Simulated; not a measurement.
# Cl4Hg4S3, PBE: a self-consistent calculation at fixed positions

Program: an electronic-structure code (development build), plane waves with its own PAW datasets. The system is an isolated atom, molecule or cluster in a periodic box.

## Input

Lengths are in Å, energies in eV and positions fractional. Keys for the starting density, mixing and convergence are left out.

```yaml
crystal:
  lattice:
    - [12.763545, 0.0, 0.0]
    - [0.0, 13.626885, 0.0]
    - [0.0, 0.0, 15.319156]
  atoms:
    - { symbol: Cl, position: [0.55177538, 0.39962897, 0.428655022] }
    - { symbol: Hg, position: [0.418172816, 0.331897504, 0.347516506] }
    - { symbol: S, position: [0.276684421, 0.259154917, 0.294605547] }
    - { symbol: S, position: [0.51891486, 0.322062514, 0.5856432] }
    - { symbol: Hg, position: [0.609906471, 0.399279851, 0.682902218] }
    - { symbol: Cl, position: [0.723315579, 0.481143907, 0.769473318] }
    - { symbol: S, position: [0.455252637, 0.569659449, 0.461683582] }
    - { symbol: Hg, position: [0.546161404, 0.658563234, 0.553460643] }
    - { symbol: Cl, position: [0.644624156, 0.740845083, 0.649816423] }
    - { symbol: Cl, position: [0.477633847, 0.657628751, 0.299699797] }
    - { symbol: Hg, position: [0.349904658, 0.581387366, 0.230526682] }
kpoints:
  mp_grid: { grid: [1, 1, 1], shift: [0.0, 0.0, 0.0] }
magnetization:
  spin_polarized: false
scf:
  occupations: { method: fermi_dirac }
  lower_state_search: "off"
hamiltonian:
  pseudopotentials: { kind: paw }
  xc: pbe
basis:
  ecutwfc: 420
```

## Result

- Free energy: -62274.5942 eV per cell, -5661.3267 eV per atom (its zero depends on the PAW datasets)
- Energy extrapolated to zero smearing: -62274.3476 eV per cell
- Valence electrons: 126
- k-points at the start of the run: 1
- Spin: not polarised

Electrons near each atom are the smooth valence density's integral over a sphere (radii in Å: Cl 1.28, Hg 1.40, S 1.32). The spheres may overlap, only waves up to 11 Å⁻¹ are summed, and the values aren't ionic charges.

| Atom | Electrons |
|---|---|
| Cl 1 | 6.17 |
| Hg 2 | 18.72 |
| S 3 | 5.18 |
| S 4 | 5.27 |
| Hg 5 | 18.81 |
| Cl 6 | 6.23 |
| S 7 | 5.23 |
| Hg 8 | 18.79 |
| Cl 9 | 6.24 |
| Cl 10 | 6.24 |
| Hg 11 | 18.57 |

Long-wave Fourier components of the smooth valence density, as its integral over the cell times exp(-iG·r), in electrons:

| h k l | d, Å | Re | Im |
|---|---|---|---|
| 0 0 1 | 15.319 | -59.0 | -12.2 |
| 0 1 0 | 13.627 | -77.0 | -3.51 |
| 1 0 0 | 12.764 | -92.0 | -0.65 |
| 0 1 1 | 10.182 | 29.1 | 7.41 |
| 0 1 -1 | 10.182 | 34.4 | -4.22 |
| 1 0 1 | 9.806 | -1.12 | 1.17 |
| 1 0 -1 | 9.806 | 104 | -17.0 |
| 1 1 0 | 9.316 | 51.3 | -1.09 |
| 1 -1 0 | 9.316 | 61.0 | -1.45 |
| 1 1 1 | 7.959 | 13.7 | 3.92 |
| 1 1 -1 | 7.959 | -54.1 | 6.99 |
| 1 -1 1 | 7.959 | -5.67 | -6.40 |
| 1 -1 -1 | 7.959 | -70.2 | 15.9 |
| 0 0 2 | 7.660 | -28.5 | -7.60 |

This state isn't known to be the ground state.
